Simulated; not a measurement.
# F6SnAu, PBE: a self-consistent calculation at fixed positions

Program: an electronic-structure code (development build), plane waves with its own PAW datasets. The cell is a known structure type with other elements put in, then strained and with its atoms displaced. It was generated, and needn't be a real material.

## Input

Lengths are in Å, energies in eV and positions fractional. Keys for the starting density, mixing and convergence are left out.

```yaml
crystal:
  lattice:
    - [3.104101, 1.55909, 4.360875]
    - [-2.322859, 4.707067, 0.000247]
    - [-2.525071, 1.567117, 4.322184]
  atoms:
    - { symbol: F, position: [0.786805, 0.254263, 0.098101] }
    - { symbol: F, position: [0.249846, 0.74532, 0.881861] }
    - { symbol: F, position: [0.731452, 0.590825, 0.524276] }
    - { symbol: F, position: [0.223711, 0.393896, 0.459154] }
    - { symbol: Sn, position: [0.513367, 0.49321, 0.997835] }
    - { symbol: Au, position: [0.011118, 0.988698, 0.016899] }
    - { symbol: F, position: [0.246086, 0.105811, 0.110708] }
    - { symbol: F, position: [0.746666, 0.854088, 0.921554] }
kpoints:
  mp_grid: { grid: [4, 4, 5], shift: [0.5, 0.0, 0.0] }
magnetization:
  spin_polarized: false
scf:
  occupations: { method: fermi_dirac }
  lower_state_search: "off"
hamiltonian:
  pseudopotentials: { kind: paw }
  xc: pbe
basis:
  ecutwfc: 420
```

## Result

- Free energy: -24018.8371 eV per cell, -3002.3546 eV per atom (its zero depends on the PAW datasets)
- Energy extrapolated to zero smearing: -24018.7983 eV per cell
- Valence electrons: 75
- k-points at the start of the run: 40
- Spin: not polarised

Electrons near each atom are the smooth valence density's integral over a sphere (radii in Å: F 0.96, Sn 1.40, Au 1.40). The spheres may overlap, only waves up to 11 Å⁻¹ are summed, and the values aren't ionic charges.

| Atom | Electrons |
|---|---|
| F 1 | 6.77 |
| F 2 | 6.75 |
| F 3 | 6.73 |
| F 4 | 6.71 |
| Sn 5 | 12.52 |
| Au 6 | 18.56 |
| F 7 | 6.84 |
| F 8 | 6.75 |

Long-wave Fourier components of the smooth valence density, as its integral over the cell times exp(-iG·r), in electrons:

| h k l | d, Å | Re | Im |
|---|---|---|---|
| 1 0 0 | 4.754 | 6.43 | -0.33 |
| 0 1 0 | 4.420 | 2.57 | 1.22 |
| 1 0 1 | 4.334 | 3.44 | -2.29 |
| 0 1 1 | 4.304 | 7.23 | -0.65 |
| 0 0 1 | 3.921 | 30.8 | -2.36 |
| 1 1 1 | 3.815 | 28.2 | -0.49 |
| 1 -1 0 | 3.809 | 26.2 | -1.95 |
| 1 1 0 | 2.864 | 15.5 | -3.82 |
| 1 -1 -1 | 2.798 | 12.5 | -0.24 |
| 2 0 1 | 2.774 | 12.6 | 1.03 |
| 1 -1 1 | 2.671 | 8.16 | -3.94 |
| 0 2 1 | 2.623 | 3.11 | -0.46 |
| 1 1 2 | 2.622 | 0.25 | -4.30 |
| 1 0 -1 | 2.460 | 4.75 | 2.76 |

This state isn't known to be the ground state.
